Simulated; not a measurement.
# Sn2S2Ni3, r2SCAN +U: a self-consistent calculation at fixed positions

Program: an electronic-structure code (development build), plane waves with its own PAW datasets. The cell matches entry 1539799 of the Crystallography Open Database, at 1.028 times its volume per atom.

## Input

Lengths are in Å, energies in eV and positions fractional. Keys for the starting density, mixing and convergence are left out.

```yaml
crystal:
  lattice:
    - [2.75744583, 1.59201115, 4.43963919]
    - [-2.75744583, 1.59201115, 4.43963919]
    - [0.0, -3.1840223, 4.43963919]
  atoms:
    - { symbol: Sn, position: [0.5, 0.5, 0.5] }
    - { symbol: S, position: [0.2178, 0.2178, 0.2178] }
    - { symbol: S, position: [0.7822, 0.7822, 0.7822] }
    - { symbol: Ni, position: [0.5, 0.5, 0.0], spin: 2.0 }
    - { symbol: Ni, position: [0.0, 0.5, 0.5], spin: -2.0 }
    - { symbol: Ni, position: [0.5, 0.0, 0.5], spin: 2.0 }
    - { symbol: Sn, position: [0.0, 0.0, 0.0] }
kpoints:
  mp_grid: { grid: [4, 4, 4], shift: [0.5, 0.5, 0.5] }
magnetization:
  spin_polarized: true
scf:
  occupations: { method: methfessel_paxton, width: 0.0198 }
hamiltonian:
  pseudopotentials: { kind: paw }
  xc: r2scan
  hubbard:
    projectors: all-electron-ortho-atomic
    sites: [{ species: Ni, l: d, u_eff: 1.9 }]
basis:
  ecutwfc: 500
```

## Result

- Free energy: -31424.8722 eV per cell, -4489.2675 eV per atom (its zero depends on the PAW datasets)
- Energy extrapolated to zero smearing: -31424.8722 eV per cell
- Valence electrons: 94
- k-points at the start of the run: 20
- Spin: collinear
- Total spin moment of the cell: about 0.2 μB

Electrons near each atom are the smooth valence density's integral over a sphere (radii in Å: Sn 1.40, S 1.32, Ni 1.38). The spheres may overlap, only waves up to 11 Å⁻¹ are summed, and the values aren't ionic charges. The spin moments are the program's own, from other spheres that don't overlap.

| Atom | Electrons | Spin moment, μB |
|---|---|---|
| Sn 1 | 12.15 | 0.00 |
| S 2 | 5.50 | 0.01 |
| S 3 | 5.50 | 0.01 |
| Ni 4 | 17.96 | 0.18 |
| Ni 5 | 17.97 | -0.18 |
| Ni 6 | 17.96 | 0.18 |
| Sn 7 | 12.17 | 0.00 |

Long-wave Fourier components of the smooth valence density, as its integral over the cell times exp(-iG·r), in electrons:

| h k l | d, Å | Re | Im |
|---|---|---|---|
| 1 0 0 | 4.496 | -14.1 | 0.00 |
| 0 0 1 | 4.496 | -14.1 | 0.00 |
| 0 1 0 | 4.496 | -14.1 | 0.00 |
| 1 1 1 | 4.440 | 42.5 | 0.00 |
| 0 1 1 | 3.881 | -2.28 | 0.00 |
| 1 0 1 | 3.881 | -2.28 | 0.00 |
| 1 1 0 | 3.881 | -2.28 | 0.00 |
| 1 -1 0 | 2.757 | 6.32 | 0.00 |
| 1 0 -1 | 2.757 | 6.32 | 0.00 |
| 0 1 -1 | 2.757 | 6.32 | 0.00 |
| 2 1 1 | 2.731 | 4.85 | 0.00 |
| 1 1 2 | 2.731 | 4.85 | 0.00 |
| 1 2 1 | 2.731 | 4.85 | 0.00 |
| 1 -1 -1 | 2.350 | 36.1 | 0.00 |

This state isn't known to be the ground state.
